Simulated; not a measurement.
# CrGa15P16, r2SCAN: a self-consistent calculation at fixed positions

Program: an electronic-structure code (development build), plane waves with its own PAW datasets. The cell is a crystal's, with a point defect. It was generated, and needn't be a real material.

## Input

Lengths are in Å, energies in eV and positions fractional. Keys for the starting density, mixing and convergence are left out.

```yaml
crystal:
  lattice:
    - [-5.50282525, 5.50282525, 5.50282525]
    - [5.50282525, -5.50282525, 5.50282525]
    - [5.50282525, 5.50282525, -5.50282525]
  atoms:
    - { symbol: Cr, position: [0.0, 0.0, 0.0], spin: 3.0 }
    - { symbol: Ga, position: [0.0, 0.25, 0.75] }
    - { symbol: Ga, position: [0.0, 0.5, 0.5] }
    - { symbol: Ga, position: [0.0, 0.75, 0.25] }
    - { symbol: Ga, position: [0.25, 0.0, 0.75] }
    - { symbol: Ga, position: [0.25, 0.25, 0.5] }
    - { symbol: Ga, position: [0.25, 0.5, 0.25] }
    - { symbol: Ga, position: [0.25, 0.75, 0.0] }
    - { symbol: Ga, position: [0.5, 0.0, 0.5] }
    - { symbol: Ga, position: [0.5, 0.25, 0.25] }
    - { symbol: Ga, position: [0.5, 0.5, 0.0] }
    - { symbol: Ga, position: [0.5, 0.75, 0.75] }
    - { symbol: Ga, position: [0.75, 0.0, 0.25] }
    - { symbol: Ga, position: [0.75, 0.25, 0.0] }
    - { symbol: Ga, position: [0.75, 0.5, 0.75] }
    - { symbol: Ga, position: [0.75, 0.75, 0.5] }
    - { symbol: P, position: [0.25, 0.25, 0.25] }
    - { symbol: P, position: [0.25, 0.5, 0.0] }
    - { symbol: P, position: [0.25, 0.75, 0.75] }
    - { symbol: P, position: [0.25, 0.0, 0.5] }
    - { symbol: P, position: [0.5, 0.25, 0.0] }
    - { symbol: P, position: [0.5, 0.5, 0.75] }
    - { symbol: P, position: [0.5, 0.75, 0.5] }
    - { symbol: P, position: [0.5, 0.0, 0.25] }
    - { symbol: P, position: [0.75, 0.25, 0.75] }
    - { symbol: P, position: [0.75, 0.5, 0.5] }
    - { symbol: P, position: [0.75, 0.75, 0.25] }
    - { symbol: P, position: [0.75, 0.0, 0.0] }
    - { symbol: P, position: [0.0, 0.25, 0.5] }
    - { symbol: P, position: [0.0, 0.5, 0.25] }
    - { symbol: P, position: [0.0, 0.75, 0.0] }
    - { symbol: P, position: [0.0, 0.0, 0.75] }
kpoints:
  mp_grid: { grid: [3, 3, 3], shift: [0.5, 0.5, 0.5] }
magnetization:
  spin_polarized: true
scf:
  occupations: { method: gaussian, width: 0.0599 }
hamiltonian:
  pseudopotentials: { kind: paw }
  xc: r2scan
basis:
  ecutwfc: 500
```

## Result

- Free energy: -72398.5065 eV per cell, -2262.4533 eV per atom (its zero depends on the PAW datasets)
- Energy extrapolated to zero smearing: -72398.4991 eV per cell
- Valence electrons: 289
- k-points at the start of the run: 4
- Spin: collinear

Electrons near each atom are the smooth valence density's integral over a sphere (radii in Å: Cr 1.40, Ga 1.40, P 1.39). The spheres may overlap, only waves up to 11 Å⁻¹ are summed, and the values aren't ionic charges. The spin moments are the program's own, from other spheres that don't overlap.

| Atom | Electrons | Spin moment, μB |
|---|---|---|
| Cr 1 | 13.31 | 2.87 |
| Ga 2 | 12.24 | 0.01 |
| Ga 3 | 12.24 | 0.00 |
| Ga 4 | 12.24 | 0.01 |
| Ga 5 | 12.24 | 0.01 |
| Ga 6 | 12.24 | 0.01 |
| Ga 7 | 12.24 | 0.01 |
| Ga 8 | 12.24 | 0.01 |
| Ga 9 | 12.24 | 0.00 |
| Ga 10 | 12.24 | 0.01 |
| Ga 11 | 12.24 | 0.00 |
| Ga 12 | 12.24 | 0.01 |
| Ga 13 | 12.24 | 0.01 |
| Ga 14 | 12.24 | 0.01 |
| Ga 15 | 12.24 | 0.01 |
| Ga 16 | 12.24 | 0.01 |
| P 17 | 4.65 | -0.08 |
| P 18 | 4.63 | -0.01 |
| P 19 | 4.63 | -0.01 |
| P 20 | 4.63 | -0.01 |
| P 21 | 4.63 | -0.01 |
| P 22 | 4.63 | -0.01 |
| P 23 | 4.63 | -0.01 |
| P 24 | 4.63 | -0.01 |
| P 25 | 4.63 | -0.01 |
| P 26 | 4.63 | -0.01 |
| P 27 | 4.63 | -0.01 |
| P 28 | 4.65 | -0.08 |
| P 29 | 4.63 | -0.01 |
| P 30 | 4.63 | -0.01 |
| P 31 | 4.65 | -0.08 |
| P 32 | 4.65 | -0.08 |

Long-wave Fourier components of the smooth valence density, as its integral over the cell times exp(-iG·r), in electrons:

| h k l | d, Å | Re | Im |
|---|---|---|---|
| 1 0 -1 | 7.782 | 0.90 | 0.00 |
| 1 -1 0 | 7.782 | 0.90 | 0.00 |
| 0 0 1 | 7.782 | 0.90 | 0.00 |
| 0 1 0 | 7.782 | 0.90 | 0.00 |
| 0 1 -1 | 7.782 | 0.90 | 0.00 |
| 1 0 0 | 7.782 | 0.90 | 0.00 |
| 1 -1 -1 | 5.503 | 0.77 | 0.00 |
| 1 1 -1 | 5.503 | 0.77 | 0.00 |
| 1 -1 1 | 5.503 | 0.77 | 0.00 |
| 0 1 1 | 4.493 | 0.67 | 0.02 |
| 0 1 -2 | 4.493 | 0.67 | 0.02 |
| 0 2 -1 | 4.493 | 0.67 | -0.02 |
| 1 0 1 | 4.493 | 0.67 | 0.02 |
| 1 0 -2 | 4.493 | 0.67 | 0.02 |

This state isn't known to be the ground state.
